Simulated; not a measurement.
# IrNa2F6, a composed functional: a self-consistent calculation at fixed positions

Program: an electronic-structure code (development build), plane waves with its own PAW datasets. The cell is a known structure type with other elements put in, at an estimated volume. It was generated, and needn't be a real material.

## Input

Lengths are in Å, energies in eV and positions fractional. Keys for the starting density, mixing and convergence are left out.

```yaml
crystal:
  lattice:
    - [2.697073, 4.671467, 0.0]
    - [-2.697073, 4.671467, 0.0]
    - [0.0, 0.0, 4.330184]
  atoms:
    - { symbol: Ir, position: [0.0, 0.0, 0.5] }
    - { symbol: Na, position: [0.6667, 0.6666, 0.20338] }
    - { symbol: Na, position: [0.3333, 0.3334, 0.79662] }
    - { symbol: F, position: [0.15652, 0.15648, 0.2798] }
    - { symbol: F, position: [0.687, 0.15652, 0.2798] }
    - { symbol: F, position: [0.15648, 0.687, 0.2798] }
    - { symbol: F, position: [0.313, 0.84352, 0.7202] }
    - { symbol: F, position: [0.84352, 0.84348, 0.7202] }
    - { symbol: F, position: [0.84348, 0.313, 0.7202] }
kpoints:
  mp_grid: { grid: [2, 2, 3], shift: [0, 0, 0] }
magnetization:
  spin_polarized: false
scf:
  occupations: { method: fermi_dirac, width: 0.0259 }
hamiltonian:
  pseudopotentials: { kind: paw }
  xc: { preset: r2scan0, exx: 0.064 }
basis:
  ecutwfc: 500
```

## Result

The hybrid ran on the mesh above. Its free energy and density were then corrected to a 4×4×4 mesh, by adding the change that an r2SCAN run showed between the two meshes.

- Free energy: -19781.1397 eV per cell, -2197.9044 eV per atom (its zero depends on the PAW datasets)
- Valence electrons: 77
- k-points at the start of the run: 6
- Spin: not polarised

Electrons near each atom are the smooth valence density's integral over a sphere (radii in Å: Ir 1.40, Na 1.40, F 0.96). The spheres may overlap, only waves up to 11 Å⁻¹ are summed, and the values aren't ionic charges.

| Atom | Electrons |
|---|---|
| Ir 1 | 19.34 |
| Na 2 | 8.13 |
| Na 3 | 8.13 |
| F 4 | 6.93 |
| F 5 | 6.93 |
| F 6 | 6.92 |
| F 7 | 6.93 |
| F 8 | 6.93 |
| F 9 | 6.92 |

Long-wave Fourier components of the smooth valence density, as its integral over the cell times exp(-iG·r), in electrons:

| h k l | d, Å | Re | Im |
|---|---|---|---|
| 0 1 0 | 4.671 | 14.7 | 0.00 |
| 1 0 0 | 4.671 | 14.7 | 0.00 |
| 1 1 0 | 4.671 | 14.7 | 0.00 |
| 0 0 1 | 4.330 | -15.3 | 0.00 |
| 0 1 1 | 3.176 | -10.8 | 0.00 |
| 0 1 -1 | 3.176 | -16.7 | 0.00 |
| 1 0 1 | 3.176 | -10.7 | 0.00 |
| 1 0 -1 | 3.176 | -16.7 | 0.00 |
| 1 1 1 | 3.176 | -16.7 | 0.00 |
| 1 1 -1 | 3.176 | -10.7 | 0.00 |
| 1 2 0 | 2.697 | 11.5 | -0.01 |
| 1 -1 0 | 2.697 | 11.5 | -0.01 |
| 2 1 0 | 2.697 | 11.5 | 0.01 |
| 0 2 0 | 2.336 | -12.2 | 0.00 |

This state isn't known to be the ground state.
